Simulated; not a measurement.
# O3GeGa2Mn3, r2SCAN: a self-consistent calculation at fixed positions

Program: an electronic-structure code (development build), plane waves with its own PAW datasets. The cell is a known structure type with other elements put in, at an estimated volume. It was generated, and needn't be a real material.

## Input

Lengths are in Å, energies in eV and positions fractional. Keys for the starting density, mixing and convergence are left out.

```yaml
crystal:
  lattice:
    - [3.028166, 5.244935, 0.0]
    - [-3.028166, 5.244935, 0.0]
    - [0.0, 0.0, 3.695974]
  atoms:
    - { symbol: O, position: [0.566, 0.434, 0.5] }
    - { symbol: O, position: [0.434, 0.0, 0.5] }
    - { symbol: O, position: [0.0, 0.566, 0.5] }
    - { symbol: Ge, position: [0.0, 0.0, 0.5] }
    - { symbol: Ga, position: [0.3333, 0.3334, 0.0] }
    - { symbol: Ga, position: [0.6667, 0.6666, 0.0] }
    - { symbol: Mn, position: [0.249, 0.751, 0.0] }
    - { symbol: Mn, position: [0.751, 0.0, 0.0] }
    - { symbol: Mn, position: [0.0, 0.249, 0.0] }
kpoints:
  mp_grid: { grid: [4, 4, 5], shift: [0.0, 0.0, 0.0] }
magnetization:
  spin_polarized: false
scf:
  occupations: { method: fermi_dirac }
  lower_state_search: "off"
hamiltonian:
  pseudopotentials: { kind: paw }
  xc: r2scan
basis:
  ecutwfc: 500
```

## Result

- Free energy: -25285.9366 eV per cell, -2809.5485 eV per atom (its zero depends on the PAW datasets)
- Energy extrapolated to zero smearing: -25285.7077 eV per cell
- Valence electrons: 103
- k-points at the start of the run: 21
- Spin: not polarised

Electrons near each atom are the smooth valence density's integral over a sphere (radii in Å: O 0.95, Ge 1.40, Ga 1.40, Mn 1.40). The spheres may overlap, only waves up to 11 Å⁻¹ are summed, and the values aren't ionic charges.

| Atom | Electrons |
|---|---|
| O 1 | 5.39 |
| O 2 | 5.39 |
| O 3 | 5.39 |
| Ge 4 | 13.44 |
| Ga 5 | 12.11 |
| Ga 6 | 12.11 |
| Mn 7 | 14.62 |
| Mn 8 | 14.62 |
| Mn 9 | 14.62 |

Long-wave Fourier components of the smooth valence density, as its integral over the cell times exp(-iG·r), in electrons:

| h k l | d, Å | Re | Im |
|---|---|---|---|
| 0 1 0 | 5.245 | 9.58 | 0.00 |
| 1 0 0 | 5.245 | 9.59 | 0.00 |
| 1 1 0 | 5.245 | 9.59 | 0.00 |
| 0 0 1 | 3.696 | 29.2 | 0.00 |
| 1 2 0 | 3.028 | 12.6 | 13.8 |
| 1 -1 0 | 3.028 | 12.6 | 13.8 |
| 2 1 0 | 3.028 | 12.6 | -13.8 |
| 0 1 1 | 3.021 | -4.42 | 0.00 |
| 0 1 -1 | 3.021 | -4.42 | 0.00 |
| 1 0 1 | 3.021 | -4.41 | 0.00 |
| 1 0 -1 | 3.021 | -4.41 | 0.00 |
| 1 1 1 | 3.021 | -4.41 | 0.00 |
| 1 1 -1 | 3.021 | -4.41 | 0.00 |
| 0 2 0 | 2.623 | 0.52 | 0.00 |

This state isn't known to be the ground state.
